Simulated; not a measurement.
# WC, HSE06: a self-consistent calculation at fixed positions

Program: an electronic-structure code (development build), plane waves with its own PAW datasets. The cell matches entry 2100642 of the Crystallography Open Database, at 1.028 times its volume per atom.

## Input

Lengths are in Å, energies in eV and positions fractional. Keys for the starting density, mixing and convergence are left out.

```yaml
crystal:
  lattice:
    - [2.92226086, 0.0, 0.0]
    - [-1.46113043, 2.53075257, 0.0]
    - [0.0, 0.0, 2.86464308]
  atoms:
    - { symbol: W, position: [0.0, 0.0, 0.0], spin: 1.0 }
    - { symbol: C, position: [0.6667, 0.3333, 0.5], spin: 0.0 }
kpoints:
  mp_grid: { grid: [4, 4, 4], shift: [0, 0, 0] }
magnetization:
  spin_polarized: true
scf:
  occupations: { method: fermi_dirac }
hamiltonian:
  pseudopotentials: { kind: paw }
  xc: hse06
basis:
  ecutwfc: 420
```

## Result

The hybrid ran on the mesh above. Its free energy and density were then corrected to a 7×7×6 mesh, by adding the change that a PBE run showed between the two meshes.

- Free energy: -10637.0424 eV per cell, -5318.5212 eV per atom (its zero depends on the PAW datasets)
- Valence electrons: 18
- k-points at the start of the run: 21
- Spin: collinear, with every site's spin moment under 0.01 μB

Electrons near each atom are the smooth valence density's integral over a sphere (radii in Å: W 1.40, C 1.06). The spheres may overlap, only waves up to 11 Å⁻¹ are summed, and the values aren't ionic charges.

| Atom | Electrons |
|---|---|
| W 1 | 12.86 |
| C 2 | 4.06 |

Long-wave Fourier components of the smooth valence density, as its integral over the cell times exp(-iG·r), in electrons:

| h k l | d, Å | Re | Im |
|---|---|---|---|
| 0 0 1 | 2.865 | 4.63 | 0.00 |
| 0 1 0 | 2.531 | 4.85 | -1.62 |
| 1 0 0 | 2.531 | 4.85 | 1.62 |
| 1 -1 0 | 2.531 | 4.85 | -1.62 |
| 0 1 1 | 1.897 | 3.94 | 0.92 |
| 0 1 -1 | 1.897 | 3.94 | 0.92 |
| 1 0 1 | 1.897 | 3.94 | -0.92 |
| 1 0 -1 | 1.897 | 3.94 | -0.92 |
| 1 -1 1 | 1.897 | 3.95 | 0.92 |
| 1 -1 -1 | 1.897 | 3.95 | 0.92 |
| 1 1 0 | 1.461 | 2.07 | 0.00 |
| 2 -1 0 | 1.461 | 2.07 | 0.00 |
| 1 -2 0 | 1.461 | 2.07 | 0.00 |
| 0 0 2 | 1.432 | 1.92 | 0.00 |

This state isn't known to be the ground state.
